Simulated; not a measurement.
# SnO, r2SCAN: a self-consistent calculation at fixed positions

Program: an electronic-structure code (development build), plane waves with its own PAW datasets. The cell is a known structure type with other elements put in, then strained and with its atoms displaced. It was generated, and needn't be a real material.

## Input

Lengths are in Å, energies in eV and positions fractional. Keys for the starting density, mixing and convergence are left out.

```yaml
crystal:
  lattice:
    - [0.221015, 2.643467, 2.465994]
    - [2.583383, 0.065949, 2.62106]
    - [2.531842, 2.746993, 0.117489]
  atoms:
    - { symbol: Sn, position: [0.013256, 0.99005, 0.022158] }
    - { symbol: O, position: [0.619942, 0.53347, 0.403949] }
kpoints:
  mp_grid: { grid: [7, 6, 6], shift: [0.5, 0.0, 0.5] }
magnetization:
  spin_polarized: false
scf:
  occupations: { method: fermi_dirac }
  lower_state_search: "off"
hamiltonian:
  pseudopotentials: { kind: paw }
  xc: r2scan
basis:
  ecutwfc: 500
```

## Result

- Free energy: -6606.1206 eV per cell, -3303.0603 eV per atom (its zero depends on the PAW datasets)
- Energy extrapolated to zero smearing: -6606.1184 eV per cell
- Valence electrons: 20
- k-points at the start of the run: 126
- Spin: not polarised

Electrons near each atom are the smooth valence density's integral over a sphere (radii in Å: Sn 1.40, O 0.95). The spheres may overlap, only waves up to 11 Å⁻¹ are summed, and the values aren't ionic charges.

| Atom | Electrons |
|---|---|
| Sn 1 | 12.12 |
| O 2 | 5.61 |

Long-wave Fourier components of the smooth valence density, as its integral over the cell times exp(-iG·r), in electrons:

| h k l | d, Å | Re | Im |
|---|---|---|---|
| 1 1 1 | 3.077 | 3.89 | 0.27 |
| 0 1 0 | 2.974 | 3.66 | 1.41 |
| 0 0 1 | 2.875 | 4.15 | -3.49 |
| 1 0 0 | 2.726 | 4.35 | 2.19 |
| 1 0 1 | 2.657 | 11.2 | -2.23 |
| 1 1 0 | 2.473 | 8.96 | -3.44 |
| 0 1 1 | 2.432 | 10.2 | 0.99 |
| 1 1 2 | 1.858 | 7.14 | -0.75 |
| 1 2 1 | 1.839 | 6.86 | -1.89 |
| 0 1 -1 | 1.829 | 6.31 | -0.97 |
| 2 1 1 | 1.792 | 5.45 | -3.33 |
| 1 -1 0 | 1.736 | 6.26 | -1.84 |
| 1 0 -1 | 1.645 | 4.32 | -1.84 |
| 2 1 2 | 1.619 | 1.75 | -0.41 |

This state isn't known to be the ground state.
